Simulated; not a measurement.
# Yb2Fe3Ni, r2SCAN: a self-consistent calculation at fixed positions

Program: an electronic-structure code (development build), plane waves with its own PAW datasets. The cell is a crystal's, with a point defect. It was generated, and needn't be a real material.

## Input

Lengths are in Å, energies in eV and positions fractional. Keys for the starting density, mixing and convergence are left out.

```yaml
crystal:
  lattice:
    - [-0.004109, 3.692118, 3.688725]
    - [3.696427, -0.002596, 3.687212]
    - [3.696698, 3.690877, -0.002868]
  atoms:
    - { symbol: Yb, position: [0.004723, 0.004648, 0.012634] }
    - { symbol: Yb, position: [0.25356, 0.234912, 0.253515] }
    - { symbol: Fe, position: [0.602176, 0.639048, 0.630747] }
    - { symbol: Ni, position: [0.128441, 0.610805, 0.627262] }
    - { symbol: Fe, position: [0.637777, 0.632666, 0.121144] }
    - { symbol: Fe, position: [0.611251, 0.115679, 0.645514] }
kpoints:
  mp_grid: { grid: [4, 4, 4], shift: [0.5, 0.0, 0.5] }
magnetization:
  spin_polarized: false
scf:
  occupations: { method: fermi_dirac }
  lower_state_search: standard
hamiltonian:
  pseudopotentials: { kind: paw }
  xc: r2scan
basis:
  ecutwfc: 500
```

## Result

- Free energy: -46911.5299 eV per cell, -7818.5883 eV per atom (its zero depends on the PAW datasets)
- Energy extrapolated to zero smearing: -46911.2617 eV per cell
- Valence electrons: 114
- k-points at the start of the run: 32
- Spin: not polarised

Electrons near each atom are the smooth valence density's integral over a sphere (radii in Å: Yb 1.40, Fe 1.40, Ni 1.38). The spheres may overlap, only waves up to 11 Å⁻¹ are summed, and the values aren't ionic charges.

| Atom | Electrons |
|---|---|
| Yb 1 | 22.13 |
| Yb 2 | 22.13 |
| Fe 3 | 15.60 |
| Ni 4 | 17.60 |
| Fe 5 | 15.61 |
| Fe 6 | 15.62 |

Long-wave Fourier components of the smooth valence density, as its integral over the cell times exp(-iG·r), in electrons:

| h k l | d, Å | Re | Im |
|---|---|---|---|
| 1 0 0 | 4.268 | -0.02 | -4.32 |
| 0 0 1 | 4.266 | 0.47 | 1.41 |
| 0 1 0 | 4.265 | 1.71 | 1.40 |
| 1 1 1 | 4.261 | -2.60 | -3.29 |
| 0 1 1 | 3.699 | 0.68 | -5.38 |
| 1 0 1 | 3.693 | 1.99 | 1.04 |
| 1 1 0 | 3.689 | -3.78 | -0.28 |
| 1 -1 0 | 2.615 | 27.4 | 1.44 |
| 1 0 -1 | 2.614 | 27.4 | 6.04 |
| 1 1 2 | 2.612 | 31.7 | -2.49 |
| 1 2 1 | 2.611 | 31.5 | -0.19 |
| 0 1 -1 | 2.611 | 32.1 | 2.05 |
| 2 1 1 | 2.610 | 27.4 | -5.02 |
| 1 -1 -1 | 2.231 | 31.0 | 27.1 |

This state isn't known to be the ground state.
